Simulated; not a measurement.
# IHGeGa, a composed functional: a self-consistent calculation at fixed positions

Program: an electronic-structure code (development build), plane waves with its own PAW datasets. The cell is a known structure type with other elements put in, then strained and with its atoms displaced. It was generated, and needn't be a real material.

## Input

Lengths are in Å, energies in eV and positions fractional. Keys for the starting density, mixing and convergence are left out.

```yaml
crystal:
  lattice:
    - [4.676052, -0.050997, 0.001478]
    - [-2.382191, 3.930848, 0.039826]
    - [0.001739, 0.055128, 5.24727]
  atoms:
    - { symbol: I, position: [0.009217, 0.995909, 0.006838] }
    - { symbol: H, position: [0.672619, 0.333802, 0.892027] }
    - { symbol: Ge, position: [0.352124, 0.655998, 0.424477] }
    - { symbol: Ga, position: [0.673241, 0.343447, 0.567063] }
kpoints:
  mp_grid: { grid: [3, 3, 2], shift: [0, 0, 0] }
magnetization:
  spin_polarized: false
scf:
  occupations: { method: fermi_dirac, width: 0.0202 }
hamiltonian:
  pseudopotentials: { kind: paw }
  xc: { preset: r2scan0, exx: 0.367 }
basis:
  ecutwfc: 500
```

## Result

The hybrid ran on the mesh above. Its free energy and density were then corrected to a 5×5×4 mesh, by adding the change that an r2SCAN run showed between the two meshes.

- Free energy: -15631.7575 eV per cell, -3907.9394 eV per atom (its zero depends on the PAW datasets)
- Valence electrons: 45
- k-points at the start of the run: 10
- Spin: not polarised

Electrons near each atom are the smooth valence density's integral over a sphere (radii in Å: I 1.40, H 0.66, Ge 1.40, Ga 1.40). The spheres may overlap, only waves up to 11 Å⁻¹ are summed, and the values aren't ionic charges.

| Atom | Electrons |
|---|---|
| I 1 | 14.94 |
| H 2 | 0.61 |
| Ge 3 | 12.44 |
| Ga 4 | 11.82 |

Long-wave Fourier components of the smooth valence density, as its integral over the cell times exp(-iG·r), in electrons:

| h k l | d, Å | Re | Im |
|---|---|---|---|
| 0 0 1 | 5.246 | -6.22 | -0.96 |
| 1 -1 0 | 4.051 | 3.39 | -0.48 |
| 1 0 0 | 3.972 | 0.65 | 0.41 |
| 0 1 0 | 3.904 | 0.12 | 0.06 |
| 1 -1 -1 | 3.222 | 9.42 | -1.15 |
| 1 -1 1 | 3.191 | 25.2 | -3.24 |
| 1 0 1 | 3.185 | 12.1 | -0.37 |
| 0 1 1 | 3.164 | 27.1 | -0.73 |
| 1 0 -1 | 3.150 | 26.8 | -0.84 |
| 0 1 -1 | 3.101 | 12.3 | -0.12 |
| 0 0 2 | 2.623 | 19.8 | 0.98 |
| 2 -1 0 | 2.338 | 23.7 | -3.67 |
| 1 -2 0 | 2.296 | 23.5 | -2.17 |
| 1 1 0 | 2.253 | 23.5 | -1.46 |

This state isn't known to be the ground state.
